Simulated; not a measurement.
# C4O5H4, PBE: a self-consistent calculation at fixed positions

Program: an electronic-structure code (development build), plane waves with its own PAW datasets. The cell is disordered. It was generated, and needn't be a real material.

## Input

Lengths are in Å, energies in eV and positions fractional. Keys for the starting density, mixing and convergence are left out.

```yaml
crystal:
  lattice:
    - [5.101495, -0.910091, 0.179517]
    - [-0.859836, 5.293586, 0.605889]
    - [0.882508, -0.428943, 4.916391]
  atoms:
    - { symbol: C, position: [0.29281, 0.770048, 0.851756] }
    - { symbol: O, position: [0.073213, 0.04623, 0.03458] }
    - { symbol: C, position: [0.694463, 0.728484, 0.56227] }
    - { symbol: O, position: [0.759498, 0.30759, 0.610001] }
    - { symbol: O, position: [0.054749, 0.097423, 0.474872] }
    - { symbol: C, position: [0.486792, 0.364165, 0.332023] }
    - { symbol: O, position: [0.41341, 0.396283, 0.893314] }
    - { symbol: O, position: [0.710295, 0.726582, 0.026322] }
    - { symbol: C, position: [0.903586, 0.380885, 0.011556] }
    - { symbol: H, position: [0.188012, 0.426928, 0.642052] }
    - { symbol: H, position: [0.457621, 0.085329, 0.058141] }
    - { symbol: H, position: [0.312205, 0.900868, 0.360277] }
    - { symbol: H, position: [0.997319, 0.643344, 0.292272] }
kpoints:
  mp_grid: { grid: [4, 4, 4], shift: [0.0, 0.5, 0.0] }
magnetization:
  spin_polarized: false
scf:
  occupations: { method: fermi_dirac }
  lower_state_search: "off"
hamiltonian:
  pseudopotentials: { kind: paw }
  xc: pbe
basis:
  ecutwfc: 420
```

## Result

- Free energy: -3857.7496 eV per cell, -296.7500 eV per atom (its zero depends on the PAW datasets)
- Energy extrapolated to zero smearing: -3857.6329 eV per cell
- Valence electrons: 50
- k-points at the start of the run: 32
- Spin: not polarised

Electrons near each atom are the smooth valence density's integral over a sphere (radii in Å: C 1.06, O 0.95, H 0.66). The spheres may overlap, only waves up to 11 Å⁻¹ are summed, and the values aren't ionic charges.

| Atom | Electrons |
|---|---|
| C 1 | 2.88 |
| O 2 | 5.17 |
| C 3 | 2.84 |
| O 4 | 5.19 |
| O 5 | 5.19 |
| C 6 | 2.89 |
| O 7 | 5.22 |
| O 8 | 5.19 |
| C 9 | 2.86 |
| H 10 | 0.38 |
| H 11 | 0.39 |
| H 12 | 0.40 |
| H 13 | 0.41 |

Long-wave Fourier components of the smooth valence density, as its integral over the cell times exp(-iG·r), in electrons:

| h k l | d, Å | Re | Im |
|---|---|---|---|
| 0 1 0 | 5.089 | -1.62 | -5.51 |
| 0 0 1 | 4.874 | 5.30 | 3.54 |
| 1 0 0 | 4.767 | 1.87 | 3.37 |
| 1 -1 0 | 4.258 | 12.8 | -2.35 |
| 1 0 1 | 3.894 | -2.38 | -5.84 |
| 0 1 1 | 3.662 | -0.80 | 1.36 |
| 1 -1 1 | 3.466 | 2.98 | -4.17 |
| 0 1 -1 | 3.393 | -2.54 | 8.80 |
| 1 0 -1 | 3.068 | -1.40 | -0.18 |
| 1 1 0 | 3.014 | 6.90 | -7.59 |
| 1 -1 -1 | 2.998 | 6.50 | 3.08 |
| 1 1 1 | 2.819 | -4.29 | 4.08 |
| 1 -2 0 | 2.639 | 6.22 | -0.71 |
| 0 2 0 | 2.545 | -3.70 | 2.49 |

This state isn't known to be the ground state.
